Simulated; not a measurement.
# VP, PBE +U with spin-orbit coupling: a self-consistent calculation at fixed positions

Program: an electronic-structure code (development build), plane waves with its own PAW datasets. The cell is a known structure type with other elements put in, at an estimated volume, with no exact symmetry. It was generated, and needn't be a real material.

## Input

Lengths are in Å, energies in eV and positions fractional. Keys for the starting density, mixing and convergence are left out.

```yaml
crystal:
  lattice:
    - [0.0, 2.55874985, 2.55874985]
    - [2.55874985, 0.0, 2.55874985]
    - [2.55874985, 2.55874985, 0.0]
  atoms:
    - { symbol: V, position: [0.959968895, 0.982242608, 0.033272561] }
    - { symbol: P, position: [0.495786932, 0.43445559, 0.570655759] }
kpoints:
  mp_grid: { grid: [6, 6, 6], shift: [0.0, 0.0, 0.0] }
magnetization:
  noncollinear: true
  spin_orbit: true
scf:
  occupations: { method: gaussian, width: 0.0226 }
hamiltonian:
  pseudopotentials: { kind: paw_fr }
  xc: pbe
  hubbard:
    projectors: all-electron-ortho-atomic
    sites: [{ species: V, l: d, u_eff: 4.89 }]
basis:
  ecutwfc: 420
```

## Result

- Free energy: -3664.1626 eV per cell, -1832.0813 eV per atom (its zero depends on the PAW datasets)
- Energy extrapolated to zero smearing: -3664.1625 eV per cell
- Valence electrons: 18
- k-points at the start of the run: 112
- Spin: spinor wavefunctions, with every site's spin moment under 0.01 μB

Electrons near each atom are the smooth valence density's integral over a sphere (radii in Å: V 1.40, P 1.39). The spheres may overlap, only waves up to 11 Å⁻¹ are summed, and the values aren't ionic charges.

| Atom | Electrons |
|---|---|
| V 1 | 12.00 |
| P 2 | 4.76 |

Eigenvalues of the Hubbard occupation matrices (spin and orbital together):

- V 1 3d: 0.08 0.08 0.09 0.09 0.34 0.34 0.35 0.35 0.96 0.96

Long-wave Fourier components of the smooth valence density, as the integral over the cell of the density times exp(-iG·r), in electrons:

| h k l | d, Å | Re | Im |
|---|---|---|---|
| 0 0 1 | 2.955 | 6.41 | -0.90 |
| 0 1 0 | 2.955 | 6.52 | 0.15 |
| 1 0 0 | 2.955 | 6.14 | 2.03 |
| 1 1 1 | 2.955 | 6.31 | 1.29 |
| 0 1 1 | 2.559 | 8.42 | -0.75 |
| 1 0 1 | 2.559 | 8.34 | -0.14 |
| 1 1 0 | 2.559 | 7.88 | 3.09 |
| 0 1 -1 | 1.809 | 4.82 | 1.65 |
| 1 0 -1 | 1.809 | 4.59 | 2.28 |
| 1 2 1 | 1.809 | 4.94 | 1.36 |
| 1 -1 0 | 1.809 | 5.05 | 0.66 |
| 2 1 1 | 1.809 | 4.70 | 1.98 |
| 1 1 2 | 1.809 | 5.09 | -0.32 |
| 0 2 1 | 1.543 | 4.17 | 0.09 |

A later search on this cell and these settings reached a lower state, so the state above isn't the ground state.
